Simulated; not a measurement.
# H9Ca3Ni3, a composed functional: a self-consistent calculation at fixed positions

Program: an electronic-structure code (development build), plane waves with its own PAW datasets. The cell is a slab in vacuum. It was generated, and needn't be a real material.

## Input

Lengths are in Å, energies in eV and positions fractional. Keys for the starting density, mixing and convergence are left out.

```yaml
crystal:
  lattice:
    - [3.551793, 0.0, 0.0]
    - [-0.022018, 3.547044, 0.0]
    - [0.0, 0.0, 26.07239031]
  atoms:
    - { symbol: H, position: [0.559354, 0.975929, 0.39561934] }
    - { symbol: H, position: [0.462734, 0.048997, 0.54718046] }
    - { symbol: H, position: [0.523837, 0.050863, 0.66333169] }
    - { symbol: H, position: [0.000179, 0.54034, 0.40103888] }
    - { symbol: H, position: [0.997615, 0.479095, 0.53106547] }
    - { symbol: H, position: [0.976809, 0.557239, 0.67398463] }
    - { symbol: H, position: [0.001297, 0.045232, 0.32601537] }
    - { symbol: H, position: [0.017766, 0.009277, 0.47125992] }
    - { symbol: H, position: [0.002084, 0.984553, 0.60328356] }
    - { symbol: Ca, position: [0.432488, 0.507322, 0.3293719] }
    - { symbol: Ca, position: [0.471107, 0.497714, 0.46642594] }
    - { symbol: Ca, position: [0.51377, 0.47485, 0.60165367] }
    - { symbol: Ni, position: [0.040152, 0.001918, 0.39959733] }
    - { symbol: Ni, position: [0.964289, 0.973467, 0.52485296] }
    - { symbol: Ni, position: [0.072154, 0.979145, 0.66985566] }
kpoints:
  mp_grid: { grid: [5, 5, 1], shift: [0.0, 0.5, 0.0] }
magnetization:
  spin_polarized: false
scf:
  occupations: { method: fermi_dirac }
  lower_state_search: "off"
hamiltonian:
  pseudopotentials: { kind: paw }
  xc: { exchange: { slater: 0.27, pbe: 0.73 }, correlation: lyp }
efield:
  axis: 3
  dipole_correction: true
  amplitude: -0.133
basis:
  ecutwfc: 420
```

## Result

- Free energy: -22986.6692 eV per cell, -1532.4446 eV per atom (its zero depends on the PAW datasets)
- Energy extrapolated to zero smearing: -22986.6070 eV per cell
- Valence electrons: 93
- k-points at the start of the run: 13
- Spin: not polarised

Electrons near each atom are the smooth valence density's integral over a sphere (radii in Å: H 0.66, Ca 1.40, Ni 1.38). The spheres may overlap, only waves up to 11 Å⁻¹ are summed, and the values aren't ionic charges.

| Atom | Electrons |
|---|---|
| H 1 | 0.67 |
| H 2 | 0.66 |
| H 3 | 0.67 |
| H 4 | 0.69 |
| H 5 | 0.68 |
| H 6 | 0.67 |
| H 7 | 0.63 |
| H 8 | 0.79 |
| H 9 | 0.64 |
| Ca 10 | 8.45 |
| Ca 11 | 8.56 |
| Ca 12 | 8.58 |
| Ni 13 | 17.89 |
| Ni 14 | 18.04 |
| Ni 15 | 17.69 |

Long-wave Fourier components of the smooth valence density, as its integral over the cell times exp(-iG·r), in electrons:

| h k l | d, Å | Re | Im |
|---|---|---|---|
| 0 0 1 | 26.072 | -69.9 | 3.66 |
| 0 0 2 | 13.036 | 21.0 | -1.24 |
| 0 0 3 | 8.691 | 13.7 | -5.97 |
| 0 0 4 | 6.518 | -14.1 | 9.48 |
| 0 0 5 | 5.215 | -5.54 | -2.37 |
| 0 0 6 | 4.345 | 17.2 | -12.5 |
| 0 0 7 | 3.725 | -9.92 | 24.1 |
| 1 0 0 | 3.552 | 25.6 | -9.83 |
| 0 1 0 | 3.547 | 26.9 | 3.20 |
| 1 0 1 | 3.519 | -19.6 | 12.0 |
| 1 0 -1 | 3.519 | -19.7 | -2.59 |
| 0 1 1 | 3.515 | -21.9 | 6.60 |
| 0 1 -1 | 3.515 | -19.1 | -11.2 |
| 1 0 2 | 3.427 | 9.05 | 2.78 |

This state isn't known to be the ground state.
